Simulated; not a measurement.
# F4, r2SCAN: a self-consistent calculation at fixed positions

Program: an electronic-structure code (development build), plane waves with its own PAW datasets. The cell is strained, with displaced atoms. It was generated, and needn't be a real material.

## Input

Lengths are in Å, energies in eV and positions fractional. Keys for the starting density, mixing and convergence are left out.

```yaml
crystal:
  lattice:
    - [2.658879, 1.608781, -0.142271]
    - [2.654737, -1.601836, -0.029936]
    - [0.227938, 0.249329, -6.883333]
  atoms:
    - { symbol: F, position: [0.619927, 0.931901, 0.891431] }
    - { symbol: F, position: [0.081916, 0.355092, 0.600106] }
    - { symbol: F, position: [0.479555, 0.962328, 0.120988] }
    - { symbol: F, position: [0.007371, 0.557319, 0.398237] }
kpoints:
  mp_grid: { grid: [7, 7, 3], shift: [0.0, 0.5, 0.0] }
magnetization:
  spin_polarized: true
scf:
  occupations: { method: fermi_dirac }
hamiltonian:
  pseudopotentials: { kind: paw }
  xc: r2scan
basis:
  ecutwfc: 500
```

## Result

- Free energy: -3226.9383 eV per cell, -806.7346 eV per atom (its zero depends on the PAW datasets)
- Energy extrapolated to zero smearing: -3226.9383 eV per cell
- Valence electrons: 28
- k-points at the start of the run: 74
- Spin: collinear, with every site's spin moment under 0.01 μB

Electrons near each atom are the smooth valence density's integral over a sphere (radii in Å: F 0.96). The spheres may overlap, only waves up to 11 Å⁻¹ are summed, and the values aren't ionic charges.

| Atom | Electrons |
|---|---|
| F 1 | 6.41 |
| F 2 | 6.48 |
| F 3 | 6.41 |
| F 4 | 6.48 |

Long-wave Fourier components of the smooth valence density, as its integral over the cell times exp(-iG·r), in electrons:

| h k l | d, Å | Re | Im |
|---|---|---|---|
| 0 0 1 | 6.859 | -0.70 | -0.44 |
| 0 0 2 | 3.430 | 4.76 | -0.08 |
| 0 1 0 | 2.744 | 1.59 | 1.03 |
| 1 0 0 | 2.742 | 0.72 | 0.09 |
| 1 1 0 | 2.652 | -18.0 | -0.13 |
| 1 0 1 | 2.633 | -14.7 | 4.88 |
| 0 1 -1 | 2.572 | 9.89 | 3.54 |
| 1 1 1 | 2.530 | 0.40 | 0.17 |
| 0 1 1 | 2.524 | 15.1 | 4.43 |
| 1 0 -1 | 2.467 | -11.7 | 3.38 |
| 1 1 -1 | 2.421 | 0.25 | -0.31 |
| 0 0 3 | 2.287 | -2.10 | 0.65 |
| 1 0 2 | 2.248 | -3.72 | 1.60 |
| 0 1 -2 | 2.171 | 4.49 | 1.49 |

This state isn't known to be the ground state.
